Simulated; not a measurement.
# LuO6RuBa2, PBE: a self-consistent calculation at fixed positions

Program: an electronic-structure code (development build), plane waves with its own PAW datasets. The cell matches entry 1529602 of the Crystallography Open Database, at 1.033 times its volume per atom.

## Input

Lengths are in Å, energies in eV and positions fractional. Keys for the starting density, mixing and convergence are left out.

```yaml
crystal:
  lattice:
    - [0.0, 4.180461, 4.180461]
    - [4.180461, 0.0, 4.180461]
    - [4.180461, 4.180461, 0.0]
  atoms:
    - { symbol: Lu, position: [0.0, 0.0, 0.0] }
    - { symbol: O, position: [0.7369, 0.2631, 0.2631] }
    - { symbol: O, position: [0.2631, 0.7369, 0.2631] }
    - { symbol: O, position: [0.2631, 0.7369, 0.7369] }
    - { symbol: O, position: [0.7369, 0.2631, 0.7369] }
    - { symbol: O, position: [0.2631, 0.2631, 0.7369] }
    - { symbol: O, position: [0.7369, 0.7369, 0.2631] }
    - { symbol: Ru, position: [0.5, 0.5, 0.5] }
    - { symbol: Ba, position: [0.25, 0.25, 0.25] }
    - { symbol: Ba, position: [0.75, 0.75, 0.75] }
kpoints:
  mp_grid: { grid: [4, 4, 4], shift: [0.0, 0.0, 0.0] }
magnetization:
  spin_polarized: false
scf:
  occupations: { method: fermi_dirac }
  lower_state_search: "off"
hamiltonian:
  pseudopotentials: { kind: paw }
  xc: pbe
basis:
  ecutwfc: 420
```

## Result

- Free energy: -35924.2594 eV per cell, -3592.4259 eV per atom (its zero depends on the PAW datasets)
- Energy extrapolated to zero smearing: -35924.1345 eV per cell
- Valence electrons: 97
- k-points at the start of the run: 8
- Spin: not polarised

Electrons near each atom are the smooth valence density's integral over a sphere (radii in Å: Lu 1.40, O 0.95, Ru 1.40, Ba 1.40). The spheres may overlap, only waves up to 11 Å⁻¹ are summed, and the values aren't ionic charges.

| Atom | Electrons |
|---|---|
| Lu 1 | 23.22 |
| O 2 | 5.67 |
| O 3 | 5.67 |
| O 4 | 5.67 |
| O 5 | 5.67 |
| O 6 | 5.67 |
| O 7 | 5.67 |
| Ru 8 | 15.70 |
| Ba 9 | 7.36 |
| Ba 10 | 7.36 |

Long-wave Fourier components of the smooth valence density, as its integral over the cell times exp(-iG·r), in electrons:

| h k l | d, Å | Re | Im |
|---|---|---|---|
| 0 0 1 | 4.827 | 5.68 | 0.00 |
| 0 1 0 | 4.827 | 5.68 | 0.00 |
| 1 0 0 | 4.827 | 5.68 | 0.00 |
| 1 1 1 | 4.827 | 5.68 | 0.00 |
| 0 1 1 | 4.181 | 31.6 | 0.00 |
| 1 0 1 | 4.181 | 31.6 | 0.00 |
| 1 1 0 | 4.181 | 31.6 | 0.00 |
| 0 1 -1 | 2.956 | 24.3 | 0.00 |
| 1 0 -1 | 2.956 | 24.3 | 0.00 |
| 1 1 2 | 2.956 | 24.3 | 0.00 |
| 1 2 1 | 2.956 | 24.3 | 0.00 |
| 1 -1 0 | 2.956 | 24.3 | 0.00 |
| 2 1 1 | 2.956 | 24.3 | 0.00 |
| 0 1 2 | 2.521 | 8.12 | 0.00 |

This state isn't known to be the ground state.
